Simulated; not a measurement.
# Se2ReCu, PBE: a self-consistent calculation at fixed positions

Program: an electronic-structure code (development build), plane waves with its own PAW datasets. The cell is a known structure type with other elements put in, then strained and with its atoms displaced. It was generated, and needn't be a real material.

## Input

Lengths are in Å, energies in eV and positions fractional. Keys for the starting density, mixing and convergence are left out.

```yaml
crystal:
  lattice:
    - [3.643275, -0.005855, 0.05055]
    - [-1.826708, 3.168375, -0.060093]
    - [-1.734539, 0.987461, 6.331089]
  atoms:
    - { symbol: Se, position: [0.24033, 0.712929, 0.80551] }
    - { symbol: Re, position: [0.005741, 0.002387, 0.02873] }
    - { symbol: Cu, position: [0.16037, 0.800665, 0.4258] }
    - { symbol: Se, position: [0.730598, 0.333483, 0.197455] }
kpoints:
  mp_grid: { grid: [6, 6, 3], shift: [0.5, 0.5, 0.5] }
magnetization:
  spin_polarized: false
scf:
  occupations: { method: fermi_dirac }
  lower_state_search: "off"
hamiltonian:
  pseudopotentials: { kind: paw }
  xc: pbe
basis:
  ecutwfc: 420
```

## Result

- Free energy: -28429.6839 eV per cell, -7107.4210 eV per atom (its zero depends on the PAW datasets)
- Energy extrapolated to zero smearing: -28429.6292 eV per cell
- Valence electrons: 66
- k-points at the start of the run: 54
- Spin: not polarised

Electrons near each atom are the smooth valence density's integral over a sphere (radii in Å: Se 1.40, Re 1.40, Cu 1.40). The spheres may overlap, only waves up to 11 Å⁻¹ are summed, and the values aren't ionic charges.

| Atom | Electrons |
|---|---|
| Se 1 | 15.27 |
| Re 2 | 14.16 |
| Cu 3 | 18.65 |
| Se 4 | 15.81 |

Long-wave Fourier components of the smooth valence density, as its integral over the cell times exp(-iG·r), in electrons:

| h k l | d, Å | Re | Im |
|---|---|---|---|
| 0 0 1 | 6.365 | 6.56 | -10.4 |
| 0 0 2 | 3.183 | -0.45 | 9.15 |
| 0 1 0 | 3.133 | 5.12 | 15.2 |
| 1 0 0 | 3.118 | 15.9 | -12.9 |
| 1 -1 -1 | 3.101 | 23.5 | 7.69 |
| 1 -1 0 | 3.032 | -20.4 | -16.2 |
| 0 1 1 | 2.985 | -11.2 | -12.6 |
| 1 0 -1 | 2.982 | -13.8 | 13.6 |
| 0 1 -1 | 2.665 | 12.3 | -10.5 |
| 1 0 1 | 2.647 | 13.7 | 6.97 |
| 1 -1 -2 | 2.594 | 11.3 | 7.80 |
| 1 -1 1 | 2.478 | -3.26 | 8.59 |
| 1 0 -2 | 2.416 | -9.89 | -11.3 |
| 0 1 2 | 2.411 | -7.08 | 9.14 |

This state isn't known to be the ground state.
